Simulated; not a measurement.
# Fe4C4O12, PBE +U: a self-consistent calculation at fixed positions

Program: an electronic-structure code (development build), plane waves with its own PAW datasets. The cell matches entry 9015534 of the Crystallography Open Database, at 0.983 times its volume per atom.

## Input

Lengths are in Å, energies in eV and positions fractional. Keys for the starting density, mixing and convergence are left out.

```yaml
crystal:
  lattice:
    - [0.0, 2.69478775, 10.22861517]
    - [4.66751303, 0.0, 0.0]
    - [0.0, -2.69478775, 5.11430759]
  atoms:
    - { symbol: Fe, position: [0.0, 0.0, 0.0] }
    - { symbol: Fe, position: [0.5, 0.5, 0.0] }
    - { symbol: Fe, position: [0.0, 0.5, 0.5] }
    - { symbol: Fe, position: [0.5, 0.0, 0.5] }
    - { symbol: C, position: [0.25, 0.0, 0.25] }
    - { symbol: C, position: [0.75, 0.5, 0.25] }
    - { symbol: C, position: [0.25, 0.5, 0.75] }
    - { symbol: C, position: [0.75, 0.0, 0.75] }
    - { symbol: O, position: [0.25, 0.2745, 0.25] }
    - { symbol: O, position: [0.75, 0.7745, 0.25] }
    - { symbol: O, position: [0.38725, 0.86275, 0.9755] }
    - { symbol: O, position: [0.88725, 0.36275, 0.9755] }
    - { symbol: O, position: [0.11275, 0.86275, 0.5245] }
    - { symbol: O, position: [0.61275, 0.36275, 0.5245] }
    - { symbol: O, position: [0.25, 0.2255, 0.75] }
    - { symbol: O, position: [0.75, 0.7255, 0.75] }
    - { symbol: O, position: [0.11275, 0.63725, 0.0245] }
    - { symbol: O, position: [0.61275, 0.13725, 0.0245] }
    - { symbol: O, position: [0.38725, 0.63725, 0.4755] }
    - { symbol: O, position: [0.88725, 0.13725, 0.4755] }
kpoints:
  mp_grid: { grid: [3, 4, 5], shift: [0.0, 0.5, 0.5] }
magnetization:
  spin_polarized: true
scf:
  occupations: { method: gaussian, width: 0.0125 }
hamiltonian:
  pseudopotentials: { kind: paw }
  xc: pbe
  hubbard:
    projectors: all-electron-ortho-atomic
    sites: [{ species: Fe, l: d, u: 7.32, j: 0.5 }]
basis:
  ecutwfc: 420
```

## Result

- Free energy: -25724.7477 eV per cell, -1286.2374 eV per atom (its zero depends on the PAW datasets)
- Energy extrapolated to zero smearing: -25724.7477 eV per cell
- Valence electrons: 152
- k-points at the start of the run: 30 (the crystal's symmetry wasn't imposed)
- Spin: collinear
- Total spin moment of the cell: about 0.0 μB

Electrons near each atom are the smooth valence density's integral over a sphere (radii in Å: Fe 1.40, C 1.06, O 0.95). The spheres may overlap, only waves up to 11 Å⁻¹ are summed, and the values aren't ionic charges. The spin moments are the program's own, from other spheres that don't overlap.

| Atom | Electrons | Spin moment, μB |
|---|---|---|
| Fe 1 | 15.27 | -3.51 |
| Fe 2 | 15.27 | -3.51 |
| Fe 3 | 15.27 | 3.51 |
| Fe 4 | 15.27 | 3.51 |
| C 5 | 6.02 | 0.00 |
| C 6 | 6.02 | 0.00 |
| C 7 | 6.02 | 0.00 |
| C 8 | 6.02 | 0.00 |
| O 9 | 6.01 | 0.00 |
| O 10 | 6.01 | 0.00 |
| O 11 | 6.01 | 0.00 |
| O 12 | 6.01 | 0.00 |
| O 13 | 6.01 | 0.00 |
| O 14 | 6.01 | 0.00 |
| O 15 | 6.01 | 0.00 |
| O 16 | 6.01 | 0.00 |
| O 17 | 6.01 | 0.00 |
| O 18 | 6.01 | 0.00 |
| O 19 | 6.01 | 0.00 |
| O 20 | 6.01 | 0.00 |

Long-wave Fourier components of the smooth valence density, as its integral over the cell times exp(-iG·r), in electrons:

| h k l | d, Å | Re | Im |
|---|---|---|---|
| 1 1 0 | 3.909 | 0.06 | 0.00 |
| 1 -1 0 | 3.909 | -0.06 | 0.00 |
| 1 1 1 | 3.576 | 26.0 | 0.00 |
| 1 -1 1 | 3.576 | 26.0 | 0.00 |
| 2 0 0 | 3.576 | 25.9 | 0.00 |
| 3 1 1 | 2.782 | 62.4 | 0.00 |
| 3 -1 1 | 2.782 | 62.4 | 0.00 |
| 2 0 2 | 2.782 | 62.4 | 0.00 |
| 4 0 2 | 2.557 | -13.3 | 0.00 |
| 3 1 2 | 2.444 | 0.35 | 0.00 |
| 3 -1 2 | 2.444 | -0.35 | 0.00 |
| 0 2 0 | 2.334 | 25.7 | 0.00 |
| 1 1 -1 | 2.334 | 25.5 | 0.00 |
| 1 -1 -1 | 2.334 | 25.5 | 0.00 |

This state isn't known to be the ground state.
